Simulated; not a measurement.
# W16Ba12, r2SCAN: a self-consistent calculation at fixed positions

Program: an electronic-structure code (development build), plane waves with its own PAW datasets. The cell is disordered. It was generated, and needn't be a real material.

## Input

Lengths are in Å, energies in eV and positions fractional. Keys for the starting density, mixing and convergence are left out.

```yaml
crystal:
  lattice:
    - [9.637716, -1.394832, -0.34665]
    - [0.276315, 9.872962, -1.62046]
    - [0.216728, 0.846672, 8.639446]
  atoms:
    - { symbol: W, position: [0.964268, 0.006417, 0.323817] }
    - { symbol: W, position: [0.987772, 0.056737, 0.706021] }
    - { symbol: W, position: [0.236087, 0.694824, 0.443534] }
    - { symbol: W, position: [0.973452, 0.430061, 0.036109] }
    - { symbol: W, position: [0.497014, 0.264696, 0.151864] }
    - { symbol: W, position: [0.450882, 0.883835, 0.567829] }
    - { symbol: W, position: [0.519407, 0.540462, 0.244578] }
    - { symbol: W, position: [0.01194, 0.781952, 0.61551] }
    - { symbol: W, position: [0.683301, 0.447195, 0.997921] }
    - { symbol: W, position: [0.86011, 0.299679, 0.751348] }
    - { symbol: W, position: [0.380153, 0.764715, 0.177033] }
    - { symbol: W, position: [0.040215, 0.690824, 0.190642] }
    - { symbol: W, position: [0.992365, 0.879057, 0.966653] }
    - { symbol: W, position: [0.755967, 0.352296, 0.291258] }
    - { symbol: W, position: [0.875964, 0.590591, 0.809228] }
    - { symbol: W, position: [0.237697, 0.053276, 0.517259] }
    - { symbol: Ba, position: [0.770067, 0.739091, 0.369126] }
    - { symbol: Ba, position: [0.225376, 0.375894, 0.241676] }
    - { symbol: Ba, position: [0.725865, 0.844378, 0.750052] }
    - { symbol: Ba, position: [0.251035, 0.42463, 0.850667] }
    - { symbol: Ba, position: [0.572508, 0.256748, 0.5732] }
    - { symbol: Ba, position: [0.001813, 0.474007, 0.508202] }
    - { symbol: Ba, position: [0.832661, 0.131947, 0.038397] }
    - { symbol: Ba, position: [0.49605, 0.058492, 0.876388] }
    - { symbol: Ba, position: [0.264789, 0.771034, 0.839574] }
    - { symbol: Ba, position: [0.596114, 0.008154, 0.287371] }
    - { symbol: Ba, position: [0.247162, 0.036999, 0.152755] }
    - { symbol: Ba, position: [0.48769, 0.580312, 0.608788] }
kpoints:
  mp_grid: { grid: [2, 2, 2], shift: [0.5, 0.5, 0.0] }
magnetization:
  spin_polarized: false
scf:
  occupations: { method: fermi_dirac }
  lower_state_search: "off"
hamiltonian:
  pseudopotentials: { kind: paw }
  xc: r2scan
basis:
  ecutwfc: 500
```

## Result

- Free energy: -237877.8534 eV per cell, -8495.6376 eV per atom (its zero depends on the PAW datasets)
- Energy extrapolated to zero smearing: -237877.2690 eV per cell
- Valence electrons: 344
- k-points at the start of the run: 4
- Spin: not polarised

Electrons near each atom are the smooth valence density's integral over a sphere (radii in Å: W 1.40, Ba 1.40). The spheres may overlap, only waves up to 11 Å⁻¹ are summed, and the values aren't ionic charges.

| Atom | Electrons |
|---|---|
| W 1 | 11.99 |
| W 2 | 12.07 |
| W 3 | 12.23 |
| W 4 | 12.26 |
| W 5 | 12.35 |
| W 6 | 12.34 |
| W 7 | 12.19 |
| W 8 | 12.25 |
| W 9 | 12.05 |
| W 10 | 12.21 |
| W 11 | 12.17 |
| W 12 | 12.04 |
| W 13 | 12.15 |
| W 14 | 12.14 |
| W 15 | 12.16 |
| W 16 | 11.95 |
| Ba 17 | 7.52 |
| Ba 18 | 7.51 |
| Ba 19 | 7.57 |
| Ba 20 | 7.40 |
| Ba 21 | 7.46 |
| Ba 22 | 7.56 |
| Ba 23 | 7.57 |
| Ba 24 | 7.54 |
| Ba 25 | 7.55 |
| Ba 26 | 7.55 |
| Ba 27 | 7.56 |
| Ba 28 | 7.52 |

Long-wave Fourier components of the smooth valence density, as its integral over the cell times exp(-iG·r), in electrons:

| h k l | d, Å | Re | Im |
|---|---|---|---|
| 0 1 0 | 9.928 | -3.18 | 19.9 |
| 1 0 0 | 9.682 | 25.3 | 7.04 |
| 0 0 1 | 8.661 | 0.97 | -16.8 |
| 1 -1 0 | 7.347 | -27.6 | -34.7 |
| 0 1 -1 | 6.756 | -15.8 | -34.8 |
| 1 1 0 | 6.579 | 36.4 | -6.55 |
| 1 0 -1 | 6.560 | 20.8 | -7.76 |
| 1 0 1 | 6.356 | -3.18 | 45.4 |
| 0 1 1 | 6.319 | -26.5 | -8.74 |
| 1 -1 1 | 5.675 | -8.63 | -11.4 |
| 1 -1 -1 | 5.533 | 0.38 | -7.41 |
| 1 1 -1 | 5.415 | -8.91 | 22.8 |
| 1 1 1 | 5.080 | 7.45 | -9.13 |
| 0 2 0 | 4.964 | 7.33 | 18.8 |

This state isn't known to be the ground state.
